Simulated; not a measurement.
# O10V4Li2, r2SCAN: a self-consistent calculation at fixed positions

Program: an electronic-structure code (development build), plane waves with its own PAW datasets. The cell is strained, with displaced atoms. It was generated, and needn't be a real material.

## Input

Lengths are in Å, energies in eV and positions fractional. Keys for the starting density, mixing and convergence are left out.

```yaml
crystal:
  lattice:
    - [-11.3972398, -0.05526235, -0.13708198]
    - [-0.00238625, -5.0233786, 1.83374784]
    - [0.04630447, 5.06874784, 1.95851891]
  atoms:
    - { symbol: O, position: [0.87460225, 0.94583988, 0.0341822] }
    - { symbol: O, position: [0.12786544, 0.04091629, 0.94072161] }
    - { symbol: O, position: [0.3656479, 0.04117449, 0.94657818] }
    - { symbol: O, position: [0.62965516, 0.93614918, 0.03393408] }
    - { symbol: V, position: [0.58991587, 0.79749603, 0.20706624] }
    - { symbol: V, position: [0.39593893, 0.200997, 0.7989189] }
    - { symbol: V, position: [0.1036801, 0.19362193, 0.77868249] }
    - { symbol: V, position: [0.89787172, 0.77907106, 0.20062625] }
    - { symbol: O, position: [0.92360502, 0.24197841, 0.76140809] }
    - { symbol: O, position: [0.07092597, 0.75118556, 0.23335699] }
    - { symbol: O, position: [0.43031638, 0.77470637, 0.2416092] }
    - { symbol: O, position: [0.57265059, 0.2473286, 0.79400108] }
    - { symbol: Li, position: [0.25472376, 0.86426763, 0.09152523] }
    - { symbol: Li, position: [0.75083738, 0.10663967, 0.89292248] }
    - { symbol: O, position: [0.74940983, 0.73452353, 0.31371311] }
    - { symbol: O, position: [0.25516317, 0.28671259, 0.71439252] }
kpoints:
  mp_grid: { grid: [2, 5, 5], shift: [0.0, 0.0, 0.5] }
magnetization:
  spin_polarized: false
scf:
  occupations: { method: gaussian, width: 0.0237 }
  lower_state_search: "off"
hamiltonian:
  pseudopotentials: { kind: paw }
  xc: r2scan
basis:
  ecutwfc: 500
```

## Result

- Free energy: -17777.1039 eV per cell, -1111.0690 eV per atom (its zero depends on the PAW datasets)
- Energy extrapolated to zero smearing: -17777.1017 eV per cell
- Valence electrons: 118
- k-points at the start of the run: 26
- Spin: not polarised

Electrons near each atom are the smooth valence density's integral over a sphere (radii in Å: O 0.95, V 1.40, Li 1.40). The spheres may overlap, only waves up to 11 Å⁻¹ are summed, and the values aren't ionic charges.

| Atom | Electrons |
|---|---|
| O 1 | 5.62 |
| O 2 | 5.71 |
| O 3 | 5.75 |
| O 4 | 5.67 |
| V 5 | 13.57 |
| V 6 | 13.81 |
| V 7 | 13.57 |
| V 8 | 13.35 |
| O 9 | 5.71 |
| O 10 | 5.73 |
| O 11 | 5.77 |
| O 12 | 5.70 |
| Li 13 | 2.91 |
| Li 14 | 2.93 |
| O 15 | 5.69 |
| O 16 | 5.76 |

Long-wave Fourier components of the smooth valence density, as its integral over the cell times exp(-iG·r), in electrons:

| h k l | d, Å | Re | Im |
|---|---|---|---|
| 1 0 0 | 11.395 | -0.58 | -0.85 |
| 2 0 0 | 5.697 | 10.0 | 1.17 |
| 0 1 -1 | 5.045 | -48.2 | -1.74 |
| 1 1 -1 | 4.629 | -10.4 | 0.17 |
| 1 -1 1 | 4.597 | 10.4 | 0.86 |
| 3 0 0 | 3.798 | -1.13 | 1.33 |
| 2 1 -1 | 3.794 | -14.8 | 0.41 |
| 2 -1 1 | 3.760 | -14.2 | -1.46 |
| 0 0 1 | 3.577 | 31.2 | 1.82 |
| 0 1 0 | 3.521 | 31.1 | 1.75 |
| 1 0 -1 | 3.438 | -23.7 | -0.96 |
| 1 0 1 | 3.388 | 21.1 | 0.74 |
| 1 -1 0 | 3.381 | 21.6 | -0.76 |
| 1 1 0 | 3.346 | -23.1 | -0.92 |

This state isn't known to be the ground state.
